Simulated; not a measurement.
# Fe2O2, r2SCAN with spin-orbit coupling: a self-consistent calculation at fixed positions

Program: an electronic-structure code (development build), plane waves with its own PAW datasets. The cell is a known structure type with other elements put in, at an estimated volume. It was generated, and needn't be a real material.

## Input

Lengths are in Å, energies in eV and positions fractional. Keys for the starting density, mixing and convergence are left out.

```yaml
crystal:
  lattice:
    - [1.986263, 1.986263, 3.972526]
    - [-1.986263, 1.986263, 0.0]
    - [1.986263, 1.986263, 0.0]
  atoms:
    - { symbol: Fe, position: [0.0, 0.0, 0.0], spin: 4, spin_axis: [0.40825, 0.40825, 0.8165] }
    - { symbol: Fe, position: [0.5, 0.5, 0.0], spin: 4, spin_axis: [0.40825, 0.40825, 0.8165] }
    - { symbol: O, position: [0.0, 0.5, 0.5] }
    - { symbol: O, position: [0.5, 0.0, 0.5] }
kpoints:
  mp_grid: { grid: [5, 6, 8], shift: [0.5, 0.0, 0.0] }
magnetization:
  noncollinear: true
  spin_orbit: true
scf:
  occupations: { method: fermi_dirac, width: 0.0924 }
hamiltonian:
  pseudopotentials: { kind: paw_fr }
  xc: r2scan
basis:
  ecutwfc: 500
```

## Result

- Free energy: -10104.7248 eV per cell, -2526.1812 eV per atom (its zero depends on the PAW datasets)
- Energy extrapolated to zero smearing: -10104.7002 eV per cell
- Valence electrons: 44
- k-points at the start of the run: 84
- Spin: spinor wavefunctions
- Total spin moment of the cell: about (3.3, 3.3, 6.5) μB

Electrons near each atom are the smooth valence density's integral over a sphere (radii in Å: Fe 1.40, O 0.95). The spheres may overlap, only waves up to 11 Å⁻¹ are summed, and the values aren't ionic charges. The spin moments are the program's own, under a smooth weight round each atom that overlaps its neighbours', so an atom can show some of a neighbour's spin and they needn't add up to the total.

| Atom | Electrons | Spin moment (x, y, z), μB |
|---|---|---|
| Fe 1 | 16.54 | 1.45, 1.45, 2.90 |
| Fe 2 | 16.54 | 1.45, 1.45, 2.90 |
| O 3 | 5.98 | 0.46, 0.46, 0.93 |
| O 4 | 5.98 | 0.46, 0.46, 0.93 |

Long-wave Fourier components of the smooth valence density, as its integral over the cell times exp(-iG·r), in electrons:

| h k l | d, Å | Re | Im |
|---|---|---|---|
| 1 1 0 | 2.293 | 11.8 | 0.00 |
| 1 -1 0 | 2.293 | 11.8 | 0.00 |
| 0 0 1 | 2.293 | 11.8 | 0.00 |
| 2 0 1 | 2.293 | 11.8 | 0.00 |
| 1 1 1 | 1.986 | 22.9 | 0.00 |
| 2 0 0 | 1.986 | 22.9 | 0.00 |
| 1 -1 1 | 1.986 | 22.9 | 0.00 |
| 0 2 0 | 1.405 | 14.0 | 0.00 |
| 1 -1 -1 | 1.405 | 14.0 | 0.00 |
| 3 1 1 | 1.405 | 14.0 | 0.00 |
| 1 1 -1 | 1.405 | 14.0 | 0.00 |
| 2 0 2 | 1.405 | 14.0 | 0.00 |
| 3 -1 1 | 1.405 | 14.0 | 0.00 |
| 0 2 1 | 1.198 | 6.05 | 0.00 |

This state isn't known to be the ground state.
